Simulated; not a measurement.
# SiCu2Se4Cd, PBE with spin-orbit coupling: a self-consistent calculation at fixed positions

Program: an electronic-structure code (development build), plane waves with its own PAW datasets. The cell is a known structure type with other elements put in, at an estimated volume. It was generated, and needn't be a real material.

## Input

Lengths are in Å, energies in eV and positions fractional. Keys for the starting density, mixing and convergence are left out.

```yaml
crystal:
  lattice:
    - [0.0, 5.724103, 0.0]
    - [5.724103, 0.0, 0.0]
    - [2.862051, 2.862051, -5.503481]
  atoms:
    - { symbol: Si, position: [0.5, 0.5, 0.0] }
    - { symbol: Cu, position: [0.25, 0.75, 0.5] }
    - { symbol: Cu, position: [0.75, 0.25, 0.5] }
    - { symbol: Se, position: [0.4042, 0.4042, 0.7326] }
    - { symbol: Se, position: [0.5958, 0.1368, 0.2674] }
    - { symbol: Se, position: [0.8632, 0.8632, 0.7326] }
    - { symbol: Se, position: [0.1368, 0.5958, 0.2674] }
    - { symbol: Cd, position: [0.0, 0.0, 0.0] }
kpoints:
  mp_grid: { grid: [4, 4, 3], shift: [0.5, 0.5, 0.0] }
magnetization:
  noncollinear: true
  spin_orbit: true
scf:
  occupations: { method: cold, width: 0.011 }
hamiltonian:
  pseudopotentials: { kind: paw_fr }
  xc: pbe
basis:
  ecutwfc: 420
```

## Result

- Free energy: -44023.9926 eV per cell, -5502.9991 eV per atom (its zero depends on the PAW datasets)
- Energy extrapolated to zero smearing: -44023.9926 eV per cell
- Valence electrons: 126
- k-points at the start of the run: 16
- Spin: spinor wavefunctions, with every site's spin moment under 0.01 μB

Electrons near each atom are the smooth valence density's integral over a sphere (radii in Å: Si 1.40, Cu 1.40, Se 1.40, Cd 1.40). The spheres may overlap, only waves up to 11 Å⁻¹ are summed, and the values aren't ionic charges.

| Atom | Electrons |
|---|---|
| Si 1 | 3.37 |
| Cu 2 | 18.63 |
| Cu 3 | 18.63 |
| Se 4 | 15.15 |
| Se 5 | 15.15 |
| Se 6 | 15.15 |
| Se 7 | 15.15 |
| Cd 8 | 18.76 |

Long-wave Fourier components of the smooth valence density, as the integral over the cell of the density times exp(-iG·r), in electrons:

| h k l | d, Å | Re | Im |
|---|---|---|---|
| 0 0 1 | 5.503 | -20.8 | 0.00 |
| 1 0 1 | 5.078 | 9.90 | 0.00 |
| 0 1 0 | 5.078 | 9.90 | 0.00 |
| 0 1 1 | 5.078 | 9.90 | 0.00 |
| 1 0 0 | 5.078 | 9.90 | 0.00 |
| 1 1 1 | 4.048 | -14.1 | 0.00 |
| 1 -1 0 | 4.048 | -14.2 | 0.00 |
| 1 1 2 | 3.261 | 45.5 | -44.8 |
| 1 1 0 | 3.261 | 45.5 | 44.8 |
| 1 -1 1 | 3.261 | 45.5 | 44.8 |
| 1 -1 -1 | 3.261 | 45.5 | -44.8 |
| 0 1 -1 | 3.089 | 17.3 | 0.00 |
| 1 0 2 | 3.089 | 17.3 | 0.00 |
| 0 1 2 | 3.089 | 17.3 | 0.00 |

This state isn't known to be the ground state.
